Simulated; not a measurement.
# Tm2H8, PBE: a self-consistent calculation at fixed positions

Program: an electronic-structure code (development build), plane waves with its own PAW datasets. The cell is a known structure type with other elements put in, at an estimated volume. It was generated, and needn't be a real material.

## Input

Lengths are in Å, energies in eV and positions fractional. Keys for the starting density, mixing and convergence are left out.

```yaml
crystal:
  lattice:
    - [0.0, 4.48779594, 0.0]
    - [4.37896291, -2.24389797, 0.0]
    - [-0.15118035, 2.24389797, -7.53746518]
  atoms:
    - { symbol: Tm, position: [0.9258, 0.75, 0.75] }
    - { symbol: Tm, position: [0.0742, 0.25, 0.25] }
    - { symbol: H, position: [0.9698, 0.4509, 0.8035] }
    - { symbol: H, position: [0.3224, 0.0491, 0.6965] }
    - { symbol: H, position: [0.0302, 0.5491, 0.1965] }
    - { symbol: H, position: [0.6776, 0.9509, 0.3035] }
    - { symbol: H, position: [0.7493, 0.6467, 0.5765] }
    - { symbol: H, position: [0.6791, 0.8533, 0.9235] }
    - { symbol: H, position: [0.2507, 0.3533, 0.4235] }
    - { symbol: H, position: [0.3209, 0.1467, 0.0765] }
kpoints:
  mp_grid: { grid: [5, 4, 3], shift: [0.5, 0.5, 0.0] }
magnetization:
  spin_polarized: true
scf:
  occupations: { method: methfessel_paxton, width: 0.122 }
hamiltonian:
  pseudopotentials: { kind: paw }
  xc: pbe
basis:
  ecutwfc: 420
```

## Result

- Free energy: -25938.4547 eV per cell, -2593.8455 eV per atom (its zero depends on the PAW datasets)
- Energy extrapolated to zero smearing: -25938.4528 eV per cell
- Valence electrons: 54
- k-points at the start of the run: 30 (the crystal's symmetry wasn't imposed)
- Spin: collinear
- Total spin moment of the cell: about -6.0 μB

Electrons near each atom are the smooth valence density's integral over a sphere (radii in Å: Tm 1.40, H 0.66). The spheres may overlap, only waves up to 11 Å⁻¹ are summed, and the values aren't ionic charges. The spin moments are the program's own, from other spheres that don't overlap.

| Atom | Electrons | Spin moment, μB |
|---|---|---|
| Tm 1 | 21.34 | -1.76 |
| Tm 2 | 21.34 | -1.76 |
| H 3 | 0.71 | -0.15 |
| H 4 | 0.71 | -0.15 |
| H 5 | 0.71 | -0.15 |
| H 6 | 0.71 | -0.15 |
| H 7 | 0.71 | -0.15 |
| H 8 | 0.71 | -0.15 |
| H 9 | 0.71 | -0.15 |
| H 10 | 0.71 | -0.15 |

Long-wave Fourier components of the smooth valence density, as its integral over the cell times exp(-iG·r), in electrons:

| h k l | d, Å | Re | Im |
|---|---|---|---|
| 1 0 0 | 3.869 | 31.8 | 0.00 |
| 1 -1 1 | 3.869 | 31.8 | 0.00 |
| 1 0 1 | 3.852 | -16.0 | 0.00 |
| 1 -1 0 | 3.852 | 16.0 | 0.00 |
| 0 1 -1 | 3.819 | 36.2 | 0.00 |
| 0 0 2 | 3.769 | -35.7 | 0.00 |
| 0 1 1 | 3.753 | -34.3 | 0.00 |
| 1 0 -1 | 3.141 | 15.0 | 0.00 |
| 1 -1 2 | 3.141 | -15.0 | 0.00 |
| 1 0 2 | 3.113 | -30.8 | 0.00 |
| 1 -1 -1 | 3.113 | -30.8 | 0.00 |
| 1 1 0 | 2.422 | -16.8 | 0.00 |
| 1 -2 1 | 2.422 | 16.8 | 0.00 |
| 1 0 -2 | 2.417 | -24.5 | 0.00 |

This state isn't known to be the ground state. An open f shell has many self-consistent states, and a run often ends in a higher one.
